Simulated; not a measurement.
# Ru2C2O6, a composed functional: a self-consistent calculation at fixed positions

Program: an electronic-structure code (development build), plane waves with its own PAW datasets. The cell is a known structure type with other elements put in, at an estimated volume. It was generated, and needn't be a real material.

## Input

Lengths are in Å, energies in eV and positions fractional. Keys for the starting density, mixing and convergence are left out.

```yaml
crystal:
  lattice:
    - [4.724687, 0.0, 0.0]
    - [-2.362344, 4.0917, 0.0]
    - [-2.362344, 1.363896, 5.032006]
  atoms:
    - { symbol: Ru, position: [0.0, 0.0, 0.0] }
    - { symbol: Ru, position: [0.5, 0.5, 0.5] }
    - { symbol: C, position: [0.25, 0.75, 0.75] }
    - { symbol: C, position: [0.75, 0.25, 0.25] }
    - { symbol: O, position: [0.9701, 0.4701, 0.75] }
    - { symbol: O, position: [0.5299, 0.75, 0.75] }
    - { symbol: O, position: [0.25, 0.0299, 0.75] }
    - { symbol: O, position: [0.0299, 0.5299, 0.25] }
    - { symbol: O, position: [0.4701, 0.25, 0.25] }
    - { symbol: O, position: [0.75, 0.9701, 0.25] }
kpoints:
  mp_grid: { grid: [3, 3, 2], shift: [0, 0, 0] }
magnetization:
  spin_polarized: false
scf:
  occupations: { method: methfessel_paxton, width: 0.1207 }
hamiltonian:
  pseudopotentials: { kind: paw }
  xc:
    exchange: pbe
    correlation: pbe
    exx: { coeff: 0.296, omega: 0.267 }
basis:
  ecutwfc: 420
```

## Result

The hybrid ran on the mesh above. Its free energy and density were then corrected to a 5×5×4 mesh, by adding the change that a PBE run showed between the two meshes.

- Free energy: -15661.4730 eV per cell, -1566.1473 eV per atom (its zero depends on the PAW datasets)
- Valence electrons: 76
- k-points at the start of the run: 8
- Spin: not polarised

Electrons near each atom are the smooth valence density's integral over a sphere (radii in Å: Ru 1.40, C 1.06, O 0.95). The spheres may overlap, only waves up to 11 Å⁻¹ are summed, and the values aren't ionic charges.

| Atom | Electrons |
|---|---|
| Ru 1 | 15.15 |
| Ru 2 | 15.15 |
| C 3 | 5.52 |
| C 4 | 5.52 |
| O 5 | 5.96 |
| O 6 | 5.96 |
| O 7 | 5.96 |
| O 8 | 5.96 |
| O 9 | 5.96 |
| O 10 | 5.96 |

Long-wave Fourier components of the smooth valence density, as its integral over the cell times exp(-iG·r), in electrons:

| h k l | d, Å | Re | Im |
|---|---|---|---|
| 0 1 1 | 3.597 | 11.3 | 0.00 |
| 1 0 -1 | 3.597 | 11.3 | 0.00 |
| 1 -1 0 | 3.597 | 11.3 | 0.00 |
| 0 1 -1 | 2.774 | 26.7 | 0.00 |
| 1 0 1 | 2.774 | 26.7 | 0.00 |
| 1 -1 -2 | 2.774 | 26.7 | 0.00 |
| 0 0 2 | 2.516 | -10.3 | 0.00 |
| 1 -2 -1 | 2.362 | 8.14 | 0.00 |
| 1 1 0 | 2.362 | 8.14 | 0.00 |
| 2 -1 -1 | 2.362 | 8.14 | 0.00 |
| 1 -2 0 | 2.138 | 15.2 | 0.00 |
| 1 -2 -2 | 2.138 | -15.2 | 0.00 |
| 2 -1 0 | 2.138 | -15.2 | 0.00 |
| 2 -1 -2 | 2.138 | 15.2 | 0.00 |

This state isn't known to be the ground state.
